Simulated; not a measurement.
# Na2N4P2, HSE06: a self-consistent calculation at fixed positions

Program: an electronic-structure code (development build), plane waves with its own PAW datasets. The cell is strained, with displaced atoms. It was generated, and needn't be a real material.

## Input

Lengths are in Å, energies in eV and positions fractional. Keys for the starting density, mixing and convergence are left out.

```yaml
crystal:
  lattice:
    - [-2.732871, 2.348709, 3.45366]
    - [2.519182, -2.449619, 3.373277]
    - [2.560744, 2.277491, -3.525582]
  atoms:
    - { symbol: Na, position: [0.499667, 0.490477, 0.992317] }
    - { symbol: Na, position: [0.264675, 0.764464, 0.522903] }
    - { symbol: "N", position: [0.364374, 0.242211, 0.369818] }
    - { symbol: "N", position: [0.737271, 0.119897, 0.133384] }
    - { symbol: "N", position: [0.882763, 0.012016, 0.621659] }
    - { symbol: "N", position: [0.015285, 0.628914, 0.892732] }
    - { symbol: P, position: [0.012263, 0.007765, 0.00698] }
    - { symbol: P, position: [0.748019, 0.244884, 0.501356] }
kpoints:
  mp_grid: { grid: [3, 3, 3], shift: [0, 0, 0] }
magnetization:
  spin_polarized: false
scf:
  occupations: { method: fermi_dirac }
hamiltonian:
  pseudopotentials: { kind: paw }
  xc: hse06
basis:
  ecutwfc: 420
```

## Result

The hybrid ran on the mesh above. Its free energy and density were then corrected to a 5×5×6 mesh, by adding the change that a PBE run showed between the two meshes.

- Free energy: -6024.0515 eV per cell, -753.0064 eV per atom (its zero depends on the PAW datasets)
- Valence electrons: 48
- k-points at the start of the run: 14
- Spin: not polarised

Electrons near each atom are the smooth valence density's integral over a sphere (radii in Å: Na 1.40, N 1.02, P 1.39). The spheres may overlap, only waves up to 11 Å⁻¹ are summed, and the values aren't ionic charges.

| Atom | Electrons |
|---|---|
| Na 1 | 8.57 |
| Na 2 | 8.65 |
| N 3 | 5.70 |
| N 4 | 5.33 |
| N 5 | 5.54 |
| N 6 | 5.41 |
| P 7 | 8.10 |
| P 8 | 8.48 |

Long-wave Fourier components of the smooth valence density, as the integral over the cell of the density times exp(-iG·r), in electrons:

| h k l | d, Å | Re | Im |
|---|---|---|---|
| 1 0 -1 | 4.192 | -1.53 | 0.56 |
| 0 1 0 | 3.947 | 0.41 | -0.03 |
| 0 1 -1 | 3.883 | -1.17 | -0.14 |
| 1 0 0 | 3.764 | -1.58 | -1.80 |
| 1 -1 0 | 3.541 | -0.40 | -0.23 |
| 1 1 -1 | 3.407 | -0.85 | 0.09 |
| 0 0 1 | 3.294 | 0.26 | 0.62 |
| 1 -1 -1 | 2.531 | 8.18 | -0.19 |
| 2 0 -1 | 2.478 | 14.4 | -10.2 |
| 1 1 -2 | 2.449 | 13.5 | 8.98 |
| 0 2 -1 | 2.433 | 13.9 | -7.45 |
| 1 -1 1 | 2.308 | 7.11 | -1.32 |
| 1 1 0 | 2.295 | 12.9 | 6.78 |
| 2 -1 -1 | 2.198 | -3.08 | -10.5 |

This state isn't known to be the ground state.
